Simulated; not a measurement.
# Ga2Ti2O8, r2SCAN: a self-consistent calculation at fixed positions

Program: an electronic-structure code (development build), plane waves with its own PAW datasets. The cell is a known structure type with other elements put in, at an estimated volume. It was generated, and needn't be a real material.

## Input

Lengths are in Å, energies in eV and positions fractional. Keys for the starting density, mixing and convergence are left out.

```yaml
crystal:
  lattice:
    - [-3.26517484, 3.26517484, 2.9568443]
    - [3.26517484, -3.26517484, 2.9568443]
    - [3.26517484, 3.26517484, -2.9568443]
  atoms:
    - { symbol: Ga, position: [0.375, 0.625, 0.75] }
    - { symbol: Ga, position: [0.625, 0.375, 0.25] }
    - { symbol: Ti, position: [0.875, 0.125, 0.75] }
    - { symbol: Ti, position: [0.125, 0.875, 0.25] }
    - { symbol: O, position: [0.2618, 0.1961, 0.0657] }
    - { symbol: O, position: [0.1961, 0.6304, 0.9343] }
    - { symbol: O, position: [0.6304, 0.1961, 0.4343] }
    - { symbol: O, position: [0.1961, 0.2618, 0.5657] }
    - { symbol: O, position: [0.7382, 0.8039, 0.9343] }
    - { symbol: O, position: [0.8039, 0.7382, 0.4343] }
    - { symbol: O, position: [0.3696, 0.8039, 0.5657] }
    - { symbol: O, position: [0.8039, 0.3696, 0.0657] }
kpoints:
  mp_grid: { grid: [4, 4, 4], shift: [0.0, 0.0, 0.0] }
magnetization:
  spin_polarized: false
scf:
  occupations: { method: fermi_dirac }
  lower_state_search: "off"
hamiltonian:
  pseudopotentials: { kind: paw }
  xc: r2scan
basis:
  ecutwfc: 500
```

## Result

- Free energy: -17135.1624 eV per cell, -1427.9302 eV per atom (its zero depends on the PAW datasets)
- Energy extrapolated to zero smearing: -17134.9926 eV per cell
- Valence electrons: 98
- k-points at the start of the run: 13
- Spin: not polarised

Electrons near each atom are the smooth valence density's integral over a sphere (radii in Å: Ga 1.40, Ti 1.40, O 0.95). The spheres may overlap, only waves up to 11 Å⁻¹ are summed, and the values aren't ionic charges.

| Atom | Electrons |
|---|---|
| Ga 1 | 16.62 |
| Ga 2 | 16.62 |
| Ti 3 | 10.85 |
| Ti 4 | 10.85 |
| O 5 | 5.84 |
| O 6 | 5.84 |
| O 7 | 5.84 |
| O 8 | 5.84 |
| O 9 | 5.84 |
| O 10 | 5.84 |
| O 11 | 5.84 |
| O 12 | 5.84 |

Long-wave Fourier components of the smooth valence density, as its integral over the cell times exp(-iG·r), in electrons:

| h k l | d, Å | Re | Im |
|---|---|---|---|
| 0 1 0 | 4.383 | -3.24 | 0.00 |
| 0 1 -1 | 4.383 | 3.24 | 0.00 |
| 1 0 0 | 4.383 | -3.24 | 0.00 |
| 1 0 -1 | 4.383 | -3.24 | 0.00 |
| 1 -1 -1 | 3.265 | 39.6 | 0.00 |
| 1 -1 1 | 3.265 | -39.6 | 0.00 |
| 1 0 -2 | 2.619 | 12.8 | 0.00 |
| 1 -2 0 | 2.619 | 12.8 | 0.00 |
| 1 -2 1 | 2.619 | 12.8 | 0.00 |
| 2 -1 0 | 2.619 | 12.8 | 0.00 |
| 2 -1 -1 | 2.619 | -12.8 | 0.00 |
| 0 1 1 | 2.619 | -12.8 | 0.00 |
| 0 1 -2 | 2.619 | 12.8 | 0.00 |
| 1 0 1 | 2.619 | 12.8 | 0.00 |

This state isn't known to be the ground state.
